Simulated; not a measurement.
# La4Si8Co8, PBE: a self-consistent calculation at fixed positions

Program: an electronic-structure code (development build), plane waves with its own PAW datasets. The cell is a slab in vacuum. It was generated, and needn't be a real material.

## Input

Lengths are in Å, energies in eV and positions fractional. Keys for the starting density, mixing and convergence are left out.

```yaml
crystal:
  lattice:
    - [4.140313, 0.0, 0.0]
    - [-0.120064, 4.021539, 0.0]
    - [0.0, 0.0, 28.101544]
  atoms:
    - { symbol: La, position: [0.335232, 0.345795, 0.115025] }
    - { symbol: La, position: [0.824196, 0.853785, 0.294128] }
    - { symbol: La, position: [0.354087, 0.393053, 0.473181] }
    - { symbol: La, position: [0.886207, 0.944276, 0.652678] }
    - { symbol: Si, position: [0.825235, 0.845423, 0.157533] }
    - { symbol: Si, position: [0.340372, 0.382341, 0.334256] }
    - { symbol: Si, position: [0.84252, 0.903917, 0.517776] }
    - { symbol: Si, position: [0.357735, 0.421013, 0.695353] }
    - { symbol: Si, position: [0.809211, 0.824529, 0.070327] }
    - { symbol: Si, position: [0.355257, 0.355671, 0.24677] }
    - { symbol: Si, position: [0.842703, 0.897991, 0.430065] }
    - { symbol: Si, position: [0.344545, 0.412443, 0.61086] }
    - { symbol: Co, position: [0.806595, 0.336961, 0.025481] }
    - { symbol: Co, position: [0.324434, 0.807352, 0.205182] }
    - { symbol: Co, position: [0.853102, 0.37211, 0.383995] }
    - { symbol: Co, position: [0.368175, 0.904697, 0.56387] }
    - { symbol: Co, position: [0.307504, 0.82044, 0.024874] }
    - { symbol: Co, position: [0.835716, 0.376151, 0.204352] }
    - { symbol: Co, position: [0.359172, 0.871432, 0.384081] }
    - { symbol: Co, position: [0.849815, 0.392166, 0.561241] }
kpoints:
  mp_grid: { grid: [4, 5, 1], shift: [0.0, 0.0, 0.0] }
magnetization:
  spin_polarized: false
scf:
  occupations: { method: fermi_dirac }
  lower_state_search: "off"
hamiltonian:
  pseudopotentials: { kind: paw }
  xc: pbe
basis:
  ecutwfc: 420
```

## Result

- Free energy: -71102.9146 eV per cell, -3555.1457 eV per atom (its zero depends on the PAW datasets)
- Energy extrapolated to zero smearing: -71102.5480 eV per cell
- Valence electrons: 212
- k-points at the start of the run: 11
- Spin: not polarised

Electrons near each atom are the smooth valence density's integral over a sphere (radii in Å: La 1.40, Si 1.40, Co 1.39). The spheres may overlap, only waves up to 11 Å⁻¹ are summed, and the values aren't ionic charges.

| Atom | Electrons |
|---|---|
| La 1 | 8.30 |
| La 2 | 8.31 |
| La 3 | 8.31 |
| La 4 | 8.28 |
| Si 5 | 3.61 |
| Si 6 | 3.55 |
| Si 7 | 3.65 |
| Si 8 | 3.16 |
| Si 9 | 3.61 |
| Si 10 | 3.77 |
| Si 11 | 3.62 |
| Si 12 | 3.61 |
| Co 13 | 16.35 |
| Co 14 | 16.87 |
| Co 15 | 16.69 |
| Co 16 | 16.72 |
| Co 17 | 16.29 |
| Co 18 | 16.85 |
| Co 19 | 16.67 |
| Co 20 | 16.73 |

Long-wave Fourier components of the smooth valence density, as its integral over the cell times exp(-iG·r), in electrons:

| h k l | d, Å | Re | Im |
|---|---|---|---|
| 0 0 1 | 28.102 | -33.4 | -65.3 |
| 0 0 2 | 14.051 | 28.8 | -37.3 |
| 0 0 3 | 9.367 | 14.7 | 4.87 |
| 0 0 4 | 7.025 | 2.05 | -13.1 |
| 0 0 5 | 5.620 | 67.6 | 3.00 |
| 0 0 6 | 4.684 | -2.15 | -81.1 |
| 1 0 0 | 4.138 | -1.33 | 0.73 |
| 1 0 1 | 4.094 | 0.12 | -0.70 |
| 1 0 -1 | 4.094 | 0.80 | -3.63 |
| 0 1 0 | 4.021 | -5.64 | 2.10 |
| 0 0 7 | 4.014 | 1.64 | 0.22 |
| 0 1 1 | 3.981 | -0.55 | 9.67 |
| 0 1 -1 | 3.981 | -8.38 | -5.71 |
| 1 0 2 | 3.970 | -6.50 | -3.70 |

This state isn't known to be the ground state.
